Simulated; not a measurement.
# Hg2V6Ba2Al2Ge2H2, r2SCAN: a self-consistent calculation at fixed positions

Program: an electronic-structure code (development build), plane waves with its own PAW datasets. The cell is a stack of two films. It was generated, and needn't be a real material.

## Input

Lengths are in Å, energies in eV and positions fractional. Keys for the starting density, mixing and convergence are left out.

```yaml
crystal:
  lattice:
    - [4.498396, 0.016004, 0.016664]
    - [-0.017526, -5.177301, -0.082942]
    - [0.048832, 0.221939, 13.412794]
  atoms:
    - { symbol: Hg, position: [0.07713, 0.130108, 0.223763] }
    - { symbol: Hg, position: [0.584909, 0.609552, 0.043731] }
    - { symbol: V, position: [0.07111, 0.366151, 0.044917] }
    - { symbol: V, position: [0.835433, 0.609801, 0.229041] }
    - { symbol: V, position: [0.07444, 0.876101, 0.050705] }
    - { symbol: V, position: [0.326361, 0.607691, 0.226477] }
    - { symbol: V, position: [0.572735, 0.127968, 0.135928] }
    - { symbol: V, position: [0.566676, 0.117975, 0.313756] }
    - { symbol: Ba, position: [0.411946, 0.514961, 0.462501] }
    - { symbol: Ba, position: [0.912593, 0.531755, 0.733072] }
    - { symbol: Al, position: [0.405308, 0.058008, 0.641984] }
    - { symbol: Al, position: [0.904156, 0.06711, 0.912309] }
    - { symbol: Ge, position: [0.898098, 0.970929, 0.543943] }
    - { symbol: Ge, position: [0.382603, 0.000182, 0.817721] }
    - { symbol: H, position: [0.400135, 0.404441, 0.637014] }
    - { symbol: H, position: [0.902755, 0.394301, 0.903922] }
kpoints:
  mp_grid: { grid: [4, 4, 2], shift: [0.5, 0.5, 0.5] }
magnetization:
  spin_polarized: false
scf:
  occupations: { method: fermi_dirac, width: 0.0738 }
  lower_state_search: "off"
hamiltonian:
  pseudopotentials: { kind: paw }
  xc: r2scan
basis:
  ecutwfc: 500
```

## Result

- Free energy: -66800.1911 eV per cell, -4175.0119 eV per atom (its zero depends on the PAW datasets)
- Energy extrapolated to zero smearing: -66800.0659 eV per cell
- Valence electrons: 174
- k-points at the start of the run: 16
- Spin: not polarised

Electrons near each atom are the smooth valence density's integral over a sphere (radii in Å: Hg 1.40, V 1.40, Ba 1.40, Al 1.40, Ge 1.40, H 0.66). The spheres may overlap, only waves up to 11 Å⁻¹ are summed, and the values aren't ionic charges.

| Atom | Electrons |
|---|---|
| Hg 1 | 19.17 |
| Hg 2 | 19.00 |
| V 3 | 12.41 |
| V 4 | 12.43 |
| V 5 | 12.44 |
| V 6 | 12.48 |
| V 7 | 12.37 |
| V 8 | 12.16 |
| Ba 9 | 7.43 |
| Ba 10 | 7.38 |
| Al 11 | 2.16 |
| Al 12 | 2.48 |
| Ge 13 | 12.86 |
| Ge 14 | 13.01 |
| H 15 | 0.69 |
| H 16 | 0.69 |

Long-wave Fourier components of the smooth valence density, as its integral over the cell times exp(-iG·r), in electrons:

| h k l | d, Å | Re | Im |
|---|---|---|---|
| 0 0 1 | 13.407 | 36.2 | -50.0 |
| 0 0 2 | 6.704 | -12.1 | -33.7 |
| 0 1 0 | 5.175 | 10.6 | -1.75 |
| 0 1 -1 | 4.882 | -1.72 | -1.99 |
| 0 1 1 | 4.776 | -18.0 | 9.95 |
| 1 0 0 | 4.498 | 1.57 | -0.83 |
| 0 0 3 | 4.469 | -11.4 | 2.49 |
| 1 0 1 | 4.274 | -0.05 | -6.68 |
| 1 0 -1 | 4.255 | -2.46 | -6.16 |
| 0 1 -2 | 4.162 | -12.4 | 6.61 |
| 0 1 2 | 4.034 | -4.50 | 18.7 |
| 1 0 2 | 3.748 | 10.9 | -6.53 |
| 1 0 -2 | 3.723 | -2.29 | 24.6 |
| 0 1 -3 | 3.438 | -24.5 | -9.64 |

This state isn't known to be the ground state.
